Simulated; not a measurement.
# Cd2Ge2Li4S8, r2SCAN: a self-consistent calculation at fixed positions

Program: an electronic-structure code (development build), plane waves with its own PAW datasets. The cell is strained, with displaced atoms. It was generated, and needn't be a real material.

## Input

Lengths are in Å, energies in eV and positions fractional. Keys for the starting density, mixing and convergence are left out.

```yaml
crystal:
  lattice:
    - [7.958316, -0.07309, 0.064542]
    - [-0.064705, 7.123877, -0.020775]
    - [0.053126, -0.019316, 6.476475]
  atoms:
    - { symbol: Cd, position: [0.012939, 0.849281, 0.366053] }
    - { symbol: Cd, position: [0.491272, 0.168365, 0.891487] }
    - { symbol: Ge, position: [0.522756, 0.865522, 0.360995] }
    - { symbol: Ge, position: [0.980678, 0.186635, 0.880366] }
    - { symbol: Li, position: [0.765381, 0.673179, 0.848755] }
    - { symbol: Li, position: [0.750043, 0.327376, 0.358138] }
    - { symbol: Li, position: [0.221544, 0.67593, 0.827824] }
    - { symbol: Li, position: [0.234455, 0.316642, 0.36217] }
    - { symbol: S, position: [0.004579, 0.867791, 0.767085] }
    - { symbol: S, position: [0.499692, 0.133115, 0.265562] }
    - { symbol: S, position: [0.730635, 0.659912, 0.268386] }
    - { symbol: S, position: [0.752167, 0.334982, 0.745273] }
    - { symbol: S, position: [0.262975, 0.652502, 0.26981] }
    - { symbol: S, position: [0.217322, 0.350444, 0.786748] }
    - { symbol: S, position: [0.49464, 0.799168, 0.748517] }
    - { symbol: S, position: [0.991232, 0.160054, 0.20092] }
kpoints:
  mp_grid: { grid: [3, 3, 3], shift: [0.5, 0.5, 0.0] }
magnetization:
  spin_polarized: false
scf:
  occupations: { method: fermi_dirac }
  lower_state_search: "off"
hamiltonian:
  pseudopotentials: { kind: paw }
  xc: r2scan
basis:
  ecutwfc: 500
```

## Result

- Free energy: -33222.6778 eV per cell, -2076.4174 eV per atom (its zero depends on the PAW datasets)
- Energy extrapolated to zero smearing: -33222.6778 eV per cell
- Valence electrons: 128
- k-points at the start of the run: 14
- Spin: not polarised

Electrons near each atom are the smooth valence density's integral over a sphere (radii in Å: Cd 1.40, Ge 1.40, Li 1.40, S 1.32). The spheres may overlap, only waves up to 11 Å⁻¹ are summed, and the values aren't ionic charges.

| Atom | Electrons |
|---|---|
| Cd 1 | 18.70 |
| Cd 2 | 18.66 |
| Ge 3 | 13.08 |
| Ge 4 | 13.24 |
| Li 5 | 2.72 |
| Li 6 | 2.74 |
| Li 7 | 2.93 |
| Li 8 | 2.61 |
| S 9 | 5.35 |
| S 10 | 5.61 |
| S 11 | 5.30 |
| S 12 | 5.33 |
| S 13 | 5.23 |
| S 14 | 5.33 |
| S 15 | 5.22 |
| S 16 | 5.56 |

Long-wave Fourier components of the smooth valence density, as the integral over the cell of the density times exp(-iG·r), in electrons:

| h k l | d, Å | Re | Im |
|---|---|---|---|
| 1 0 0 | 7.957 | 1.08 | 0.89 |
| 0 1 0 | 7.123 | 28.3 | -2.55 |
| 0 0 1 | 6.476 | 3.88 | -2.44 |
| 1 -1 0 | 5.356 | -2.01 | -5.53 |
| 1 1 0 | 5.260 | 0.07 | 7.07 |
| 1 0 1 | 5.063 | -5.17 | -4.59 |
| 1 0 -1 | 4.983 | -5.81 | 3.38 |
| 0 1 -1 | 4.805 | -27.7 | -25.2 |
| 0 1 1 | 4.778 | 26.1 | -36.9 |
| 1 -1 1 | 4.158 | -4.23 | -2.46 |
| 1 -1 -1 | 4.097 | -1.55 | 4.42 |
| 1 1 1 | 4.096 | -2.29 | -1.56 |
| 1 1 -1 | 4.070 | -5.71 | 1.13 |
| 2 0 0 | 3.978 | 43.8 | -3.32 |

This state isn't known to be the ground state.
